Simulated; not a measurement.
# O6F2K5C2, r2SCAN: a self-consistent calculation at fixed positions

Program: an electronic-structure code (development build), plane waves with its own PAW datasets. The cell is a crystal's, with a point defect. It was generated, and needn't be a real material.

## Input

Lengths are in Å, energies in eV and positions fractional. Keys for the starting density, mixing and convergence are left out.

```yaml
crystal:
  lattice:
    - [3.637211, 2.13575, 5.420692]
    - [-3.625769, 2.194735, 5.389808]
    - [0.056804, -4.200635, 5.354359]
  atoms:
    - { symbol: O, position: [0.920254, 0.749035, 0.573877] }
    - { symbol: O, position: [0.563046, 0.945072, 0.740234] }
    - { symbol: O, position: [0.767342, 0.576834, 0.932611] }
    - { symbol: O, position: [0.055343, 0.248697, 0.441943] }
    - { symbol: O, position: [0.42505, 0.072444, 0.242708] }
    - { symbol: O, position: [0.250579, 0.436332, 0.068186] }
    - { symbol: F, position: [0.007499, 0.989966, 0.999746] }
    - { symbol: F, position: [0.501114, 0.491157, 0.497081] }
    - { symbol: K, position: [0.319781, 0.760545, 0.17085] }
    - { symbol: K, position: [0.181142, 0.300466, 0.764535] }
    - { symbol: K, position: [0.735162, 0.196456, 0.307258] }
    - { symbol: K, position: [0.66955, 0.246995, 0.823318] }
    - { symbol: K, position: [0.261351, 0.806511, 0.67887] }
    - { symbol: C, position: [0.753191, 0.74299, 0.758286] }
    - { symbol: C, position: [0.248572, 0.241518, 0.266827] }
kpoints:
  mp_grid: { grid: [3, 3, 3], shift: [0.5, 0.5, 0.5] }
magnetization:
  spin_polarized: false
scf:
  occupations: { method: fermi_dirac }
  lower_state_search: "off"
hamiltonian:
  pseudopotentials: { kind: paw }
  xc: r2scan
basis:
  ecutwfc: 500
```

## Result

- Free energy: -13254.1266 eV per cell, -883.6084 eV per atom (its zero depends on the PAW datasets)
- Energy extrapolated to zero smearing: -13254.0154 eV per cell
- Valence electrons: 103
- k-points at the start of the run: 14
- Spin: not polarised

Electrons near each atom are the smooth valence density's integral over a sphere (radii in Å: O 0.95, F 0.96, K 1.40, C 1.06). The spheres may overlap, only waves up to 11 Å⁻¹ are summed, and the values aren't ionic charges.

| Atom | Electrons |
|---|---|
| O 1 | 5.90 |
| O 2 | 5.74 |
| O 3 | 5.95 |
| O 4 | 5.82 |
| O 5 | 5.95 |
| O 6 | 5.68 |
| F 7 | 6.73 |
| F 8 | 6.74 |
| K 9 | 7.88 |
| K 10 | 7.89 |
| K 11 | 7.88 |
| K 12 | 7.88 |
| K 13 | 7.88 |
| C 14 | 5.62 |
| C 15 | 5.35 |

Long-wave Fourier components of the smooth valence density, as its integral over the cell times exp(-iG·r), in electrons:

| h k l | d, Å | Re | Im |
|---|---|---|---|
| 0 1 0 | 5.913 | 3.54 | -7.12 |
| 0 0 1 | 5.890 | 1.40 | 7.57 |
| 1 0 0 | 5.871 | -4.11 | -6.79 |
| 1 1 1 | 5.388 | -0.86 | -7.38 |
| 1 1 0 | 5.040 | 4.55 | -0.15 |
| 1 0 1 | 4.993 | -6.15 | 2.05 |
| 0 1 1 | 4.914 | -7.15 | -1.43 |
| 0 1 -1 | 3.690 | 10.8 | 2.52 |
| 1 0 -1 | 3.638 | 10.3 | -3.75 |
| 1 -1 0 | 3.631 | 0.24 | 1.44 |
| 2 1 1 | 3.420 | 30.6 | -3.16 |
| 1 2 1 | 3.410 | 29.7 | 2.25 |
| 1 1 2 | 3.387 | 18.3 | -1.24 |
| 1 1 -1 | 3.132 | 0.01 | 6.93 |

This state isn't known to be the ground state.
